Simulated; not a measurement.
# LaRh2, PBE: a self-consistent calculation at fixed positions

Program: an electronic-structure code (development build), plane waves with its own PAW datasets. The cell is a known structure type with other elements put in, then strained and with its atoms displaced. It was generated, and needn't be a real material.

## Input

Lengths are in Å, energies in eV and positions fractional. Keys for the starting density, mixing and convergence are left out.

```yaml
crystal:
  lattice:
    - [-0.031644, 4.124932, 0.132693]
    - [4.20455, -0.031644, 0.115911]
    - [1.945571, 1.885363, -4.629784]
  atoms:
    - { symbol: La, position: [0.934773, 0.055902, 0.979528] }
    - { symbol: Rh, position: [0.726638, 0.211494, 0.491493] }
    - { symbol: Rh, position: [0.251212, 0.741806, 0.397397] }
kpoints:
  mp_grid: { grid: [5, 5, 4], shift: [0.5, 0.0, 0.0] }
magnetization:
  spin_polarized: false
scf:
  occupations: { method: fermi_dirac }
  lower_state_search: "off"
hamiltonian:
  pseudopotentials: { kind: paw }
  xc: pbe
basis:
  ecutwfc: 420
```

## Result

- Free energy: -19055.6911 eV per cell, -6351.8970 eV per atom (its zero depends on the PAW datasets)
- Energy extrapolated to zero smearing: -19055.6307 eV per cell
- Valence electrons: 45
- k-points at the start of the run: 51
- Spin: not polarised

Electrons near each atom are the smooth valence density's integral over a sphere (radii in Å: La 1.40, Rh 1.40). The spheres may overlap, only waves up to 11 Å⁻¹ are summed, and the values aren't ionic charges.

| Atom | Electrons |
|---|---|
| La 1 | 8.26 |
| Rh 2 | 16.01 |
| Rh 3 | 16.00 |

Long-wave Fourier components of the smooth valence density, as the integral over the cell of the density times exp(-iG·r), in electrons:

| h k l | d, Å | Re | Im |
|---|---|---|---|
| 0 0 1 | 4.741 | -18.3 | -8.34 |
| 0 1 0 | 3.924 | 7.95 | -1.63 |
| 1 0 0 | 3.872 | 3.25 | 2.15 |
| 0 1 1 | 3.759 | 9.82 | 1.16 |
| 1 0 1 | 3.688 | -0.36 | 0.53 |
| 1 -1 0 | 2.967 | -18.3 | 4.42 |
| 1 1 1 | 2.914 | -13.7 | -10.4 |
| 0 1 -1 | 2.598 | -4.25 | 0.08 |
| 1 0 -1 | 2.592 | 9.37 | -1.06 |
| 1 1 0 | 2.585 | 21.0 | 4.05 |
| 1 -1 -1 | 2.523 | 18.2 | -5.51 |
| 1 -1 1 | 2.507 | 18.2 | 6.85 |
| 0 1 2 | 2.458 | -2.87 | -6.46 |
| 1 0 2 | 2.430 | 8.13 | 7.47 |

This state isn't known to be the ground state.
